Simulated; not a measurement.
# Rh4C8Ho4, r2SCAN: a self-consistent calculation at fixed positions

Program: an electronic-structure code (development build), plane waves with its own PAW datasets. The cell is a known structure type with other elements put in, then strained and with its atoms displaced. It was generated, and needn't be a real material.

## Input

Lengths are in Å, energies in eV and positions fractional. Keys for the starting density, mixing and convergence are left out.

```yaml
crystal:
  lattice:
    - [3.702262, 0.018028, -0.033328]
    - [0.018028, 3.820125, -0.018091]
    - [-0.129593, -0.070344, 14.842375]
  atoms:
    - { symbol: Rh, position: [0.138564, 0.157941, 0.592788] }
    - { symbol: Rh, position: [0.833515, 0.147301, 0.346322] }
    - { symbol: Rh, position: [0.849638, 0.823724, 0.094492] }
    - { symbol: Rh, position: [0.155473, 0.844356, 0.846497] }
    - { symbol: C, position: [0.129974, 0.168973, 0.461683] }
    - { symbol: C, position: [0.820106, 0.134309, 0.21263] }
    - { symbol: C, position: [0.837248, 0.842813, 0.960085] }
    - { symbol: C, position: [0.16271, 0.845847, 0.706675] }
    - { symbol: C, position: [0.143883, 0.667843, 0.641903] }
    - { symbol: C, position: [0.352135, 0.158433, 0.388206] }
    - { symbol: C, position: [0.849011, 0.356863, 0.136268] }
    - { symbol: C, position: [0.647257, 0.844972, 0.886358] }
    - { symbol: Ho, position: [0.344074, 0.341941, 0.001128] }
    - { symbol: Ho, position: [0.641837, 0.335507, 0.752071] }
    - { symbol: Ho, position: [0.665495, 0.657102, 0.503355] }
    - { symbol: Ho, position: [0.349872, 0.655488, 0.250362] }
kpoints:
  mp_grid: { grid: [5, 5, 2], shift: [0.5, 0.5, 0.5] }
magnetization:
  spin_polarized: false
scf:
  occupations: { method: fermi_dirac, width: 0.0335 }
  lower_state_search: standard
hamiltonian:
  pseudopotentials: { kind: paw }
  xc: r2scan
basis:
  ecutwfc: 500
```

## Result

- Free energy: -72989.1599 eV per cell, -4561.8225 eV per atom (its zero depends on the PAW datasets)
- Energy extrapolated to zero smearing: -72988.9809 eV per cell
- Valence electrons: 184
- k-points at the start of the run: 25
- Spin: not polarised

Electrons near each atom are the smooth valence density's integral over a sphere (radii in Å: Rh 1.40, C 1.06, Ho 1.40). The spheres may overlap, only waves up to 11 Å⁻¹ are summed, and the values aren't ionic charges.

| Atom | Electrons |
|---|---|
| Rh 1 | 17.02 |
| Rh 2 | 17.17 |
| Rh 3 | 17.03 |
| Rh 4 | 17.09 |
| C 5 | 4.38 |
| C 6 | 4.20 |
| C 7 | 4.49 |
| C 8 | 4.73 |
| C 9 | 4.74 |
| C 10 | 4.40 |
| C 11 | 4.25 |
| C 12 | 4.60 |
| Ho 13 | 18.96 |
| Ho 14 | 18.95 |
| Ho 15 | 18.97 |
| Ho 16 | 18.96 |

Long-wave Fourier components of the smooth valence density, as the integral over the cell of the density times exp(-iG·r), in electrons:

| h k l | d, Å | Re | Im |
|---|---|---|---|
| 0 0 1 | 14.840 | 0.07 | 0.25 |
| 0 0 2 | 7.420 | 0.90 | -0.17 |
| 0 0 3 | 4.947 | -0.70 | 0.86 |
| 0 1 0 | 3.820 | -0.05 | 0.97 |
| 0 0 4 | 3.710 | 20.7 | -23.8 |
| 0 1 -1 | 3.708 | -10.3 | 6.99 |
| 1 0 0 | 3.702 | -0.45 | 1.52 |
| 0 1 1 | 3.691 | 7.41 | 8.76 |
| 1 0 -1 | 3.607 | -9.40 | -10.2 |
| 1 0 1 | 3.577 | 5.92 | -9.17 |
| 0 1 -2 | 3.409 | -1.60 | -7.97 |
| 0 1 2 | 3.383 | 1.27 | 7.60 |
| 1 0 -2 | 3.336 | 2.95 | 8.44 |
| 1 0 2 | 3.289 | 3.02 | -6.42 |

This state isn't known to be the ground state. Spin polarisation was switched off, and a magnetic state may lie much lower.
